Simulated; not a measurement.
# F6PdZn, a composed functional: a self-consistent calculation at fixed positions

Program: an electronic-structure code (development build), plane waves with its own PAW datasets. The cell is strained, with displaced atoms. It was generated, and needn't be a real material.

## Input

Lengths are in Å, energies in eV and positions fractional. Keys for the starting density, mixing and convergence are left out.

```yaml
crystal:
  lattice:
    - [2.450147, 4.309968, 0.007736]
    - [-2.506785, 4.342668, -0.021322]
    - [0.045668, -2.891443, 4.691388]
  atoms:
    - { symbol: F, position: [0.247883, 0.611291, 0.769487] }
    - { symbol: F, position: [0.90247, 0.264547, 0.756716] }
    - { symbol: F, position: [0.620221, 0.90442, 0.778867] }
    - { symbol: F, position: [0.742828, 0.376735, 0.225051] }
    - { symbol: F, position: [0.073591, 0.770093, 0.227011] }
    - { symbol: F, position: [0.377193, 0.074107, 0.207743] }
    - { symbol: Pd, position: [0.948718, 0.002178, 0.982149] }
    - { symbol: Zn, position: [0.479813, 0.55463, 0.521493] }
kpoints:
  mp_grid: { grid: [5, 5, 4], shift: [0.0, 0.0, 0.5] }
magnetization:
  spin_polarized: false
scf:
  occupations: { method: fermi_dirac }
  lower_state_search: "off"
hamiltonian:
  pseudopotentials: { kind: paw }
  xc: { exchange: { rpw86: 0.27, b88: 0.73 }, correlation: lyp }
basis:
  ecutwfc: 420
```

## Result

- Free energy: -15197.7060 eV per cell, -1899.7132 eV per atom (its zero depends on the PAW datasets)
- Energy extrapolated to zero smearing: -15197.7057 eV per cell
- Valence electrons: 72
- k-points at the start of the run: 50
- Spin: not polarised

Electrons near each atom are the smooth valence density's integral over a sphere (radii in Å: F 0.96, Pd 1.40, Zn 1.40). The spheres may overlap, only waves up to 11 Å⁻¹ are summed, and the values aren't ionic charges.

| Atom | Electrons |
|---|---|
| F 1 | 6.69 |
| F 2 | 6.64 |
| F 3 | 6.93 |
| F 4 | 6.74 |
| F 5 | 6.70 |
| F 6 | 6.63 |
| Pd 7 | 18.54 |
| Zn 8 | 11.32 |

Long-wave Fourier components of the smooth valence density, as its integral over the cell times exp(-iG·r), in electrons:

| h k l | d, Å | Re | Im |
|---|---|---|---|
| 0 0 1 | 4.687 | 10.3 | 3.10 |
| 1 1 -1 | 4.138 | 4.27 | 4.65 |
| 0 1 0 | 4.121 | 6.37 | 3.28 |
| 1 0 0 | 4.101 | 4.95 | 3.75 |
| 0 1 -1 | 3.703 | 24.8 | -1.19 |
| 1 1 0 | 3.679 | 23.9 | 1.36 |
| 1 0 -1 | 3.640 | 22.5 | 4.75 |
| 1 1 -2 | 2.732 | 16.8 | 2.02 |
| 1 0 1 | 2.727 | 14.5 | 3.81 |
| 0 1 1 | 2.712 | 16.5 | -3.97 |
| 1 2 -1 | 2.507 | 3.59 | -0.85 |
| 2 1 -1 | 2.479 | -0.13 | 4.35 |
| 1 -1 0 | 2.478 | 2.10 | 5.92 |
| 0 1 -2 | 2.370 | 2.87 | -1.20 |

This state isn't known to be the ground state.
